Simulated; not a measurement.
# Ba6Pb2O2, PBE: a self-consistent calculation at fixed positions

Program: an electronic-structure code (development build), plane waves with its own PAW datasets. The cell is strained, with displaced atoms. It was generated, and needn't be a real material.

## Input

Lengths are in Å, energies in eV and positions fractional. Keys for the starting density, mixing and convergence are left out.

```yaml
crystal:
  lattice:
    - [-0.034973, 7.461923, -0.024817]
    - [7.932689, -0.034973, 0.070877]
    - [3.898738, 3.731024, -5.282409]
  atoms:
    - { symbol: Ba, position: [0.264741, 0.249288, 0.472904] }
    - { symbol: Ba, position: [0.766386, 0.75613, 0.488242] }
    - { symbol: Ba, position: [0.258413, 0.267415, 0.987477] }
    - { symbol: Ba, position: [0.238106, 0.727293, 0.008624] }
    - { symbol: Ba, position: [0.741541, 0.730432, 0.015507] }
    - { symbol: Ba, position: [0.77391, 0.242201, 0.9965] }
    - { symbol: Pb, position: [0.230606, 0.73673, 0.503882] }
    - { symbol: Pb, position: [0.728634, 0.225853, 0.529358] }
    - { symbol: O, position: [0.009211, 0.010527, 0.986706] }
    - { symbol: O, position: [0.517238, 0.517276, 0.971677] }
kpoints:
  mp_grid: { grid: [3, 3, 4], shift: [0.0, 0.0, 0.0] }
magnetization:
  spin_polarized: false
scf:
  occupations: { method: fermi_dirac }
  lower_state_search: "off"
hamiltonian:
  pseudopotentials: { kind: paw }
  xc: pbe
basis:
  ecutwfc: 420
```

## Result

- Free energy: -60653.2958 eV per cell, -6065.3296 eV per atom (its zero depends on the PAW datasets)
- Energy extrapolated to zero smearing: -60653.2679 eV per cell
- Valence electrons: 100
- k-points at the start of the run: 19
- Spin: not polarised

Electrons near each atom are the smooth valence density's integral over a sphere (radii in Å: Ba 1.40, Pb 1.40, O 0.95). The spheres may overlap, only waves up to 11 Å⁻¹ are summed, and the values aren't ionic charges.

| Atom | Electrons |
|---|---|
| Ba 1 | 7.42 |
| Ba 2 | 7.44 |
| Ba 3 | 7.42 |
| Ba 4 | 7.41 |
| Ba 5 | 7.42 |
| Ba 6 | 7.42 |
| Pb 7 | 12.11 |
| Pb 8 | 12.10 |
| O 9 | 5.60 |
| O 10 | 5.63 |

Long-wave Fourier components of the smooth valence density, as its integral over the cell times exp(-iG·r), in electrons:

| h k l | d, Å | Re | Im |
|---|---|---|---|
| 0 1 0 | 6.409 | -1.28 | 0.26 |
| 0 1 1 | 6.297 | -0.46 | -0.42 |
| 1 0 1 | 6.122 | -0.92 | -0.39 |
| 1 0 0 | 6.085 | 0.84 | 0.22 |
| 1 -1 0 | 5.459 | 2.01 | 0.46 |
| 1 1 1 | 5.410 | 2.04 | -3.00 |
| 0 0 1 | 5.305 | 2.01 | 1.87 |
| 0 2 1 | 3.966 | 19.6 | 1.10 |
| 1 -1 1 | 3.838 | 19.0 | 0.56 |
| 1 1 0 | 3.803 | 18.5 | 4.36 |
| 1 1 2 | 3.773 | 19.1 | 0.73 |
| 1 -1 -1 | 3.772 | 19.2 | 3.92 |
| 2 0 1 | 3.731 | 19.0 | 2.66 |
| 1 -2 0 | 3.356 | -2.32 | -0.04 |

This state isn't known to be the ground state.
